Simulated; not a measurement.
# B6Cr3Mo, a composed functional: a self-consistent calculation at fixed positions

Program: an electronic-structure code (development build), plane waves with its own PAW datasets. The cell is a crystal's, with a point defect. It was generated, and needn't be a real material.

## Input

Lengths are in Å, energies in eV and positions fractional. Keys for the starting density, mixing and convergence are left out.

```yaml
crystal:
  lattice:
    - [3.024698, 0.006132, -0.076205]
    - [1.493996, -9.04283, -0.117396]
    - [0.074387, -0.025862, -3.136558]
  atoms:
    - { symbol: B, position: [0.019355, 0.954149, 0.750565] }
    - { symbol: B, position: [0.96407, 0.049166, 0.254589] }
    - { symbol: Cr, position: [0.694399, 0.595097, 0.736709] }
    - { symbol: Cr, position: [0.301625, 0.405015, 0.247743] }
    - { symbol: B, position: [0.822352, 0.340911, 0.761808] }
    - { symbol: B, position: [0.180717, 0.652486, 0.25012] }
    - { symbol: B, position: [0.12064, 0.76539, 0.735609] }
    - { symbol: B, position: [0.881845, 0.235819, 0.242651] }
    - { symbol: Mo, position: [0.419229, 0.141721, 0.753288] }
    - { symbol: Cr, position: [0.575945, 0.858914, 0.254251] }
kpoints:
  mp_grid: { grid: [6, 2, 6], shift: [0.0, 0.5, 0.5] }
magnetization:
  spin_polarized: false
scf:
  occupations: { method: fermi_dirac }
  lower_state_search: "off"
hamiltonian:
  pseudopotentials: { kind: paw }
  xc: { exchange: r2scan, correlation: pbe }
basis:
  ecutwfc: 500
```

## Result

- Free energy: -16056.0959 eV per cell, -1605.6096 eV per atom (its zero depends on the PAW datasets)
- Energy extrapolated to zero smearing: -16055.9896 eV per cell
- Valence electrons: 74
- k-points at the start of the run: 36
- Spin: not polarised

Electrons near each atom are the smooth valence density's integral over a sphere (radii in Å: B 1.15, Cr 1.40, Mo 1.40). The spheres may overlap, only waves up to 11 Å⁻¹ are summed, and the values aren't ionic charges.

| Atom | Electrons |
|---|---|
| B 1 | 3.51 |
| B 2 | 3.59 |
| Cr 3 | 13.94 |
| Cr 4 | 13.99 |
| B 5 | 3.28 |
| B 6 | 3.16 |
| B 7 | 3.40 |
| B 8 | 3.63 |
| Mo 9 | 13.29 |
| Cr 10 | 13.88 |

Long-wave Fourier components of the smooth valence density, as its integral over the cell times exp(-iG·r), in electrons:

| h k l | d, Å | Re | Im |
|---|---|---|---|
| 0 1 0 | 9.045 | -2.76 | 0.10 |
| 0 2 0 | 4.522 | 1.72 | 0.88 |
| 0 0 1 | 3.133 | -0.77 | -1.64 |
| 0 3 0 | 3.015 | -7.36 | 0.98 |
| 1 0 0 | 2.983 | -15.3 | 0.61 |
| 1 1 0 | 2.978 | -14.3 | -0.82 |
| 0 1 1 | 2.977 | 1.72 | -2.11 |
| 0 1 -1 | 2.945 | -0.94 | -0.12 |
| 1 -1 0 | 2.707 | 9.46 | 2.18 |
| 1 2 0 | 2.697 | 7.24 | -1.68 |
| 0 2 1 | 2.596 | 26.4 | 0.75 |
| 0 2 -1 | 2.555 | -26.5 | 0.21 |
| 1 -2 0 | 2.325 | -5.84 | 1.58 |
| 1 3 0 | 2.314 | -6.81 | -1.70 |

This state isn't known to be the ground state.
